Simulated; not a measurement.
# F6Rb2Co, r2SCAN: a self-consistent calculation at fixed positions

Program: an electronic-structure code (development build), plane waves with its own PAW datasets. The cell is a slab in vacuum. It was generated, and needn't be a real material.

## Input

Lengths are in Å, energies in eV and positions fractional. Keys for the starting density, mixing and convergence are left out.

```yaml
crystal:
  lattice:
    - [8.521261, 0.0, 0.0]
    - [0.21305, 6.143586, 0.0]
    - [0.0, 0.0, 18.99205858]
  atoms:
    - { symbol: F, position: [0.086314, 0.281918, 0.51371717] }
    - { symbol: F, position: [0.283777, 0.09482, 0.45275168] }
    - { symbol: F, position: [0.588903, 0.381863, 0.55244452] }
    - { symbol: F, position: [0.903476, 0.089491, 0.44951508] }
    - { symbol: F, position: [0.58371, 0.772282, 0.55150638] }
    - { symbol: F, position: [0.088052, 0.884859, 0.51714889] }
    - { symbol: Rb, position: [0.344467, 0.590192, 0.45324678] }
    - { symbol: Rb, position: [0.850159, 0.594106, 0.44755549] }
    - { symbol: Co, position: [0.09542, 0.098193, 0.45083513] }
kpoints:
  mp_grid: { grid: [2, 3, 1], shift: [0.0, 0.5, 0.0] }
magnetization:
  spin_polarized: false
scf:
  occupations: { method: fermi_dirac }
  lower_state_search: "off"
hamiltonian:
  pseudopotentials: { kind: paw }
  xc: r2scan
efield:
  axis: 3
  dipole_correction: true
basis:
  ecutwfc: 500
```

## Result

- Free energy: -16541.7984 eV per cell, -1837.9776 eV per atom (its zero depends on the PAW datasets)
- Energy extrapolated to zero smearing: -16541.7082 eV per cell
- Valence electrons: 77
- k-points at the start of the run: 4
- Spin: not polarised

Electrons near each atom are the smooth valence density's integral over a sphere (radii in Å: F 0.96, Rb 1.40, Co 1.39). The spheres may overlap, only waves up to 11 Å⁻¹ are summed, and the values aren't ionic charges.

| Atom | Electrons |
|---|---|
| F 1 | 6.77 |
| F 2 | 6.87 |
| F 3 | 6.47 |
| F 4 | 6.84 |
| F 5 | 6.48 |
| F 6 | 6.66 |
| Rb 7 | 7.44 |
| Rb 8 | 7.43 |
| Co 9 | 19.64 |

Long-wave Fourier components of the smooth valence density, as its integral over the cell times exp(-iG·r), in electrons:

| h k l | d, Å | Re | Im |
|---|---|---|---|
| 0 0 1 | 18.992 | -73.1 | -8.35 |
| 0 0 2 | 9.496 | 62.3 | 15.2 |
| 1 0 0 | 8.516 | 17.4 | -11.9 |
| 1 0 1 | 7.771 | -21.8 | 3.46 |
| 1 0 -1 | 7.771 | -12.0 | 19.9 |
| 1 0 2 | 6.340 | 24.7 | 4.01 |
| 1 0 -2 | 6.340 | 6.55 | -26.2 |
| 0 0 3 | 6.331 | -46.5 | -19.4 |
| 0 1 0 | 6.144 | 11.8 | -8.65 |
| 0 1 1 | 5.845 | -14.7 | 3.80 |
| 0 1 -1 | 5.845 | -8.33 | 12.9 |
| 0 1 2 | 5.158 | 16.5 | 1.13 |
| 0 1 -2 | 5.158 | 4.43 | -16.1 |
| 1 0 3 | 5.081 | -25.8 | -9.50 |

This state isn't known to be the ground state.
